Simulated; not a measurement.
# Cr2K2P4S14, a composed functional: a self-consistent calculation at fixed positions

Program: an electronic-structure code (development build), plane waves with its own PAW datasets. The cell is strained, with displaced atoms. It was generated, and needn't be a real material.

## Input

Lengths are in Å, energies in eV and positions fractional. Keys for the starting density, mixing and convergence are left out.

```yaml
crystal:
  lattice:
    - [4.164308, 4.690674, 0.026888]
    - [3.353145, -4.695755, 6.23444]
    - [4.964415, -4.675771, -6.151541]
  atoms:
    - { symbol: Cr, position: [0.506211, 0.750176, 0.759681] }
    - { symbol: Cr, position: [0.492585, 0.222511, 0.259394] }
    - { symbol: K, position: [0.110987, 0.703042, 0.191294] }
    - { symbol: K, position: [0.082213, 0.192594, 0.707971] }
    - { symbol: P, position: [0.057513, 0.707117, 0.623413] }
    - { symbol: P, position: [0.058912, 0.219729, 0.14203] }
    - { symbol: P, position: [0.641616, 0.945861, 0.005128] }
    - { symbol: P, position: [0.618011, 0.432298, 0.52634] }
    - { symbol: S, position: [0.838845, 0.864506, 0.611867] }
    - { symbol: S, position: [0.819374, 0.335051, 0.112709] }
    - { symbol: S, position: [0.522802, 0.969981, 0.189256] }
    - { symbol: S, position: [0.524183, 0.474922, 0.690805] }
    - { symbol: S, position: [0.507495, 0.509646, 0.335678] }
    - { symbol: S, position: [0.544355, 0.994919, 0.838321] }
    - { symbol: S, position: [0.120475, 0.676481, 0.839132] }
    - { symbol: S, position: [0.16923, 0.153869, 0.325579] }
    - { symbol: S, position: [0.303212, 0.827759, 0.527858] }
    - { symbol: S, position: [0.304038, 0.304366, 0.047075] }
    - { symbol: S, position: [0.634066, 0.702477, 0.974127] }
    - { symbol: S, position: [0.623585, 0.197757, 0.483198] }
    - { symbol: S, position: [0.976165, 0.507861, 0.517624] }
    - { symbol: S, position: [0.952868, 0.987278, 0.99779] }
kpoints:
  mp_grid: { grid: [3, 2, 2], shift: [0.5, 0.0, 0.0] }
magnetization:
  spin_polarized: false
scf:
  occupations: { method: fermi_dirac }
  lower_state_search: "off"
hamiltonian:
  pseudopotentials: { kind: paw }
  xc: { exchange: { slater: 0.33, rpw86: 0.67 }, correlation: lyp }
basis:
  ecutwfc: 420
```

## Result

- Free energy: -25350.9336 eV per cell, -1152.3152 eV per atom (its zero depends on the PAW datasets)
- Energy extrapolated to zero smearing: -25350.6424 eV per cell
- Valence electrons: 150
- k-points at the start of the run: 8
- Spin: not polarised

Electrons near each atom are the smooth valence density's integral over a sphere (radii in Å: Cr 1.40, K 1.40, P 1.39, S 1.32). The spheres may overlap, only waves up to 11 Å⁻¹ are summed, and the values aren't ionic charges.

| Atom | Electrons |
|---|---|
| Cr 1 | 13.66 |
| Cr 2 | 13.88 |
| K 3 | 7.80 |
| K 4 | 7.81 |
| P 5 | 5.96 |
| P 6 | 6.12 |
| P 7 | 6.78 |
| P 8 | 6.20 |
| S 9 | 5.43 |
| S 10 | 5.56 |
| S 11 | 5.71 |
| S 12 | 5.94 |
| S 13 | 5.46 |
| S 14 | 6.05 |
| S 15 | 5.44 |
| S 16 | 5.73 |
| S 17 | 5.53 |
| S 18 | 5.73 |
| S 19 | 5.53 |
| S 20 | 5.55 |
| S 21 | 5.63 |
| S 22 | 5.63 |

Long-wave Fourier components of the smooth valence density, as its integral over the cell times exp(-iG·r), in electrons:

| h k l | d, Å | Re | Im |
|---|---|---|---|
| 0 0 1 | 9.181 | 0.85 | 0.55 |
| 0 1 0 | 8.401 | 4.91 | 0.91 |
| 1 0 0 | 6.201 | -20.0 | -1.81 |
| 0 1 -1 | 6.199 | 42.1 | 3.80 |
| 0 1 1 | 6.197 | -19.4 | 2.47 |
| 1 -1 0 | 5.385 | -0.89 | 0.06 |
| 1 0 -1 | 5.199 | 5.63 | -0.63 |
| 1 0 1 | 5.082 | -3.73 | 3.86 |
| 1 -1 -1 | 4.688 | 27.9 | 7.39 |
| 1 1 0 | 4.670 | -1.77 | 2.16 |
| 1 -1 1 | 4.603 | -21.7 | 21.4 |
| 0 0 2 | 4.591 | -17.2 | -14.0 |
| 0 2 0 | 4.200 | -27.4 | -5.52 |
| 1 1 -1 | 4.194 | -28.6 | -1.34 |

This state isn't known to be the ground state.
